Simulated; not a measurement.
# Al2HgSe4, r2SCAN: a self-consistent calculation at fixed positions

Program: an electronic-structure code (development build), plane waves with its own PAW datasets. The cell is strained, with displaced atoms. It was generated, and needn't be a real material.

## Input

Lengths are in Å, energies in eV and positions fractional. Keys for the starting density, mixing and convergence are left out.

```yaml
crystal:
  lattice:
    - [-0.044256, 5.725066, -0.055232]
    - [5.892336, -0.044256, 0.17652]
    - [2.757973, 2.892366, -4.967657]
  atoms:
    - { symbol: Al, position: [0.756386, 0.252997, 0.502666] }
    - { symbol: Hg, position: [0.99415, 0.002245, 0.000188] }
    - { symbol: Se, position: [0.408387, 0.411847, 0.724055] }
    - { symbol: Se, position: [0.592246, 0.130133, 0.270749] }
    - { symbol: Se, position: [0.87728, 0.860968, 0.718386] }
    - { symbol: Se, position: [0.135443, 0.593176, 0.281274] }
    - { symbol: Al, position: [0.492333, 0.498771, 0.999688] }
kpoints:
  mp_grid: { grid: [4, 4, 4], shift: [0.5, 0.0, 0.5] }
magnetization:
  spin_polarized: false
scf:
  occupations: { method: fermi_dirac }
  lower_state_search: "off"
hamiltonian:
  pseudopotentials: { kind: paw }
  xc: r2scan
basis:
  ecutwfc: 500
```

## Result

- Free energy: -36826.4694 eV per cell, -5260.9242 eV per atom (its zero depends on the PAW datasets)
- Energy extrapolated to zero smearing: -36826.4694 eV per cell
- Valence electrons: 90
- k-points at the start of the run: 32
- Spin: not polarised

Electrons near each atom are the smooth valence density's integral over a sphere (radii in Å: Al 1.40, Hg 1.40, Se 1.40). The spheres may overlap, only waves up to 11 Å⁻¹ are summed, and the values aren't ionic charges.

| Atom | Electrons |
|---|---|
| Al 1 | 2.31 |
| Hg 2 | 18.64 |
| Se 3 | 15.28 |
| Se 4 | 15.21 |
| Se 5 | 15.18 |
| Se 6 | 15.23 |
| Al 7 | 2.46 |

Long-wave Fourier components of the smooth valence density, as its integral over the cell times exp(-iG·r), in electrons:

| h k l | d, Å | Re | Im |
|---|---|---|---|
| 0 1 0 | 5.221 | 10.1 | -0.94 |
| 0 0 1 | 5.020 | 7.15 | -0.07 |
| 1 0 1 | 5.014 | 9.90 | 0.16 |
| 0 1 1 | 4.942 | 10.5 | -0.82 |
| 1 0 0 | 4.932 | 10.9 | 1.29 |
| 1 -1 0 | 4.132 | 16.0 | 0.17 |
| 1 1 1 | 4.073 | 16.0 | 0.32 |
| 1 -1 1 | 3.285 | 15.4 | 45.4 |
| 1 1 0 | 3.210 | 14.9 | 44.5 |
| 1 1 2 | 3.118 | 13.9 | -42.9 |
| 1 -1 -1 | 3.103 | 12.2 | -42.6 |
| 0 1 -1 | 2.991 | 17.5 | 0.08 |
| 0 2 1 | 2.941 | -28.4 | -1.26 |
| 1 0 2 | 2.914 | 18.0 | 1.40 |

This state isn't known to be the ground state.
